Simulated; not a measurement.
# Ag2La2Sb4, a composed functional: a self-consistent calculation at fixed positions

Program: an electronic-structure code (development build), plane waves with its own PAW datasets. The cell is disordered. It was generated, and needn't be a real material.

## Input

Lengths are in Å, energies in eV and positions fractional. Keys for the starting density, mixing and convergence are left out.

```yaml
crystal:
  lattice:
    - [6.442742, -0.471165, -0.648648]
    - [-0.294227, 6.143721, 0.213241]
    - [0.560915, 0.171377, 5.4011]
  atoms:
    - { symbol: Ag, position: [0.005872, 0.270816, 0.292179] }
    - { symbol: Ag, position: [0.556219, 0.044644, 0.014377] }
    - { symbol: La, position: [0.770304, 0.606233, 0.809564] }
    - { symbol: La, position: [0.275096, 0.635597, 0.574431] }
    - { symbol: Sb, position: [0.61268, 0.399986, 0.316499] }
    - { symbol: Sb, position: [0.952134, 0.151164, 0.807039] }
    - { symbol: Sb, position: [0.906265, 0.825418, 0.291284] }
    - { symbol: Sb, position: [0.329008, 0.136596, 0.591939] }
kpoints:
  mp_grid: { grid: [3, 3, 4], shift: [0.5, 0.0, 0.5] }
magnetization:
  spin_polarized: false
scf:
  occupations: { method: cold, width: 0.2282 }
  lower_state_search: "off"
hamiltonian:
  pseudopotentials: { kind: paw }
  xc: { exchange: r2scan, correlation: pbesol }
basis:
  ecutwfc: 500
```

## Result

- Free energy: -53808.8572 eV per cell, -6726.1072 eV per atom (its zero depends on the PAW datasets)
- Energy extrapolated to zero smearing: -53808.8597 eV per cell
- Valence electrons: 120
- k-points at the start of the run: 18
- Spin: not polarised

Electrons near each atom are the smooth valence density's integral over a sphere (radii in Å: Ag 1.40, La 1.40, Sb 1.40). The spheres may overlap, only waves up to 11 Å⁻¹ are summed, and the values aren't ionic charges.

| Atom | Electrons |
|---|---|
| Ag 1 | 18.20 |
| Ag 2 | 18.07 |
| La 3 | 8.33 |
| La 4 | 8.30 |
| Sb 5 | 13.36 |
| Sb 6 | 13.26 |
| Sb 7 | 13.27 |
| Sb 8 | 13.35 |

Long-wave Fourier components of the smooth valence density, as its integral over the cell times exp(-iG·r), in electrons:

| h k l | d, Å | Re | Im |
|---|---|---|---|
| 1 0 0 | 6.443 | 8.05 | 13.6 |
| 0 1 0 | 6.096 | 13.6 | -26.7 |
| 0 0 1 | 5.423 | -6.23 | -11.9 |
| 1 -1 0 | 4.729 | 2.82 | -0.84 |
| 0 1 1 | 4.181 | 11.7 | 8.63 |
| 1 1 0 | 4.178 | -6.26 | -5.91 |
| 1 0 1 | 4.166 | 3.95 | 10.7 |
| 1 0 -1 | 4.131 | -19.6 | 25.0 |
| 0 1 -1 | 3.933 | 18.6 | -6.65 |
| 1 -1 -1 | 3.640 | -13.3 | 11.2 |
| 1 -1 1 | 3.493 | -16.4 | 6.41 |
| 1 1 1 | 3.388 | -3.19 | 1.58 |
| 1 1 -1 | 3.236 | -12.7 | 9.39 |
| 2 0 0 | 3.221 | 22.4 | 5.58 |

This state isn't known to be the ground state.
